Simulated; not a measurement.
# Nb12Ir12Ge12, PBE: a self-consistent calculation at fixed positions

Program: an electronic-structure code (development build), plane waves with its own PAW datasets. The cell is a slab in vacuum. It was generated, and needn't be a real material.

## Input

Lengths are in Å, energies in eV and positions fractional. Keys for the starting density, mixing and convergence are left out.

```yaml
crystal:
  lattice:
    - [9.973674, 0.0, 0.0]
    - [-0.037923, -3.945425, 0.0]
    - [0.0, 0.0, 24.867857]
  atoms:
    - { symbol: Nb, position: [0.384136, 0.186223, 0.133276] }
    - { symbol: Nb, position: [0.98022, 0.248581, 0.327029] }
    - { symbol: Nb, position: [0.530023, 0.360463, 0.522651] }
    - { symbol: Nb, position: [0.859331, 0.819175, 0.131532] }
    - { symbol: Nb, position: [0.442029, 0.71649, 0.3417] }
    - { symbol: Nb, position: [0.012425, 0.758335, 0.539454] }
    - { symbol: Nb, position: [0.670746, 0.258994, 0.057069] }
    - { symbol: Nb, position: [0.239491, 0.184084, 0.257547] }
    - { symbol: Nb, position: [0.817516, 0.259052, 0.453359] }
    - { symbol: Nb, position: [0.178275, 0.704398, 0.064795] }
    - { symbol: Nb, position: [0.720434, 0.784728, 0.272535] }
    - { symbol: Nb, position: [0.320546, 0.734929, 0.462501] }
    - { symbol: Ir, position: [0.099954, 0.234507, 0.153787] }
    - { symbol: Ir, position: [0.678924, 0.282163, 0.361042] }
    - { symbol: Ir, position: [0.233185, 0.267637, 0.550717] }
    - { symbol: Ir, position: [0.9025, 0.720079, 0.017708] }
    - { symbol: Ir, position: [0.462559, 0.751613, 0.218311] }
    - { symbol: Ir, position: [0.02565, 0.771128, 0.409799] }
    - { symbol: Ir, position: [0.664743, 0.293941, 0.193856] }
    - { symbol: Ir, position: [0.228982, 0.344645, 0.38254] }
    - { symbol: Ir, position: [0.788712, 0.375201, 0.584246] }
    - { symbol: Ir, position: [0.471432, 0.805661, 0.041732] }
    - { symbol: Ir, position: [0.041015, 0.79607, 0.25351] }
    - { symbol: Ir, position: [0.6022, 0.764104, 0.434153] }
    - { symbol: Ge, position: [0.317543, 0.279953, 0.022634] }
    - { symbol: Ge, position: [0.905755, 0.267277, 0.215886] }
    - { symbol: Ge, position: [0.466373, 0.33257, 0.415989] }
    - { symbol: Ge, position: [0.59372, 0.763446, 0.118625] }
    - { symbol: Ge, position: [0.18427, 0.796277, 0.331024] }
    - { symbol: Ge, position: [0.723395, 0.787611, 0.523205] }
    - { symbol: Ge, position: [0.9519, 0.244818, 0.07409] }
    - { symbol: Ge, position: [0.54287, 0.24828, 0.269195] }
    - { symbol: Ge, position: [0.09577, 0.218571, 0.474408] }
    - { symbol: Ge, position: [0.23675, 0.777735, 0.171556] }
    - { symbol: Ge, position: [0.824512, 0.751298, 0.381556] }
    - { symbol: Ge, position: [0.374036, 0.809913, 0.562933] }
kpoints:
  mp_grid: { grid: [2, 5, 1], shift: [0.5, 0.0, 0.0] }
magnetization:
  spin_polarized: false
scf:
  occupations: { method: cold, width: 0.093 }
  lower_state_search: "off"
hamiltonian:
  pseudopotentials: { kind: paw }
  xc: pbe
basis:
  ecutwfc: 420
```

## Result

- Free energy: -249387.0656 eV per cell, -6927.4185 eV per atom (its zero depends on the PAW datasets)
- Energy extrapolated to zero smearing: -249387.0617 eV per cell
- Valence electrons: 528
- k-points at the start of the run: 5
- Spin: not polarised

Electrons near each atom are the smooth valence density's integral over a sphere (radii in Å: Nb 1.40, Ir 1.40, Ge 1.40). The spheres may overlap, only waves up to 11 Å⁻¹ are summed, and the values aren't ionic charges.

| Atom | Electrons |
|---|---|
| Nb 1 | 11.31 |
| Nb 2 | 11.30 |
| Nb 3 | 11.32 |
| Nb 4 | 11.28 |
| Nb 5 | 11.40 |
| Nb 6 | 11.06 |
| Nb 7 | 11.19 |
| Nb 8 | 11.40 |
| Nb 9 | 11.32 |
| Nb 10 | 11.19 |
| Nb 11 | 11.24 |
| Nb 12 | 11.39 |
| Ir 13 | 16.24 |
| Ir 14 | 16.24 |
| Ir 15 | 16.07 |
| Ir 16 | 15.82 |
| Ir 17 | 16.13 |
| Ir 18 | 16.40 |
| Ir 19 | 16.16 |
| Ir 20 | 16.35 |
| Ir 21 | 15.73 |
| Ir 22 | 16.10 |
| Ir 23 | 16.26 |
| Ir 24 | 16.39 |
| Ge 25 | 13.18 |
| Ge 26 | 13.39 |
| Ge 27 | 14.03 |
| Ge 28 | 13.56 |
| Ge 29 | 14.01 |
| Ge 30 | 13.43 |
| Ge 31 | 13.56 |
| Ge 32 | 13.81 |
| Ge 33 | 13.48 |
| Ge 34 | 13.74 |
| Ge 35 | 14.05 |
| Ge 36 | 13.36 |

Long-wave Fourier components of the smooth valence density, as the integral over the cell of the density times exp(-iG·r), in electrons:

| h k l | d, Å | Re | Im |
|---|---|---|---|
| 0 0 1 | 24.868 | -81.4 | -254 |
| 0 0 2 | 12.434 | 67.2 | -35.1 |
| 1 0 0 | 9.973 | -3.75 | -2.56 |
| 1 0 1 | 9.257 | -1.76 | -2.05 |
| 1 0 -1 | 9.257 | 4.75 | -2.91 |
| 0 0 3 | 8.289 | -32.1 | -39.6 |
| 1 0 2 | 7.780 | -4.86 | 1.86 |
| 1 0 -2 | 7.780 | -2.97 | -3.66 |
| 1 0 3 | 6.375 | 7.58 | 3.43 |
| 1 0 -3 | 6.375 | 2.53 | 3.39 |
| 0 0 4 | 6.217 | 13.4 | -44.6 |
| 1 0 4 | 5.276 | -11.1 | -6.00 |
| 1 0 -4 | 5.276 | -1.45 | -3.50 |
| 2 0 0 | 4.987 | -1.33 | -8.44 |

This state isn't known to be the ground state.
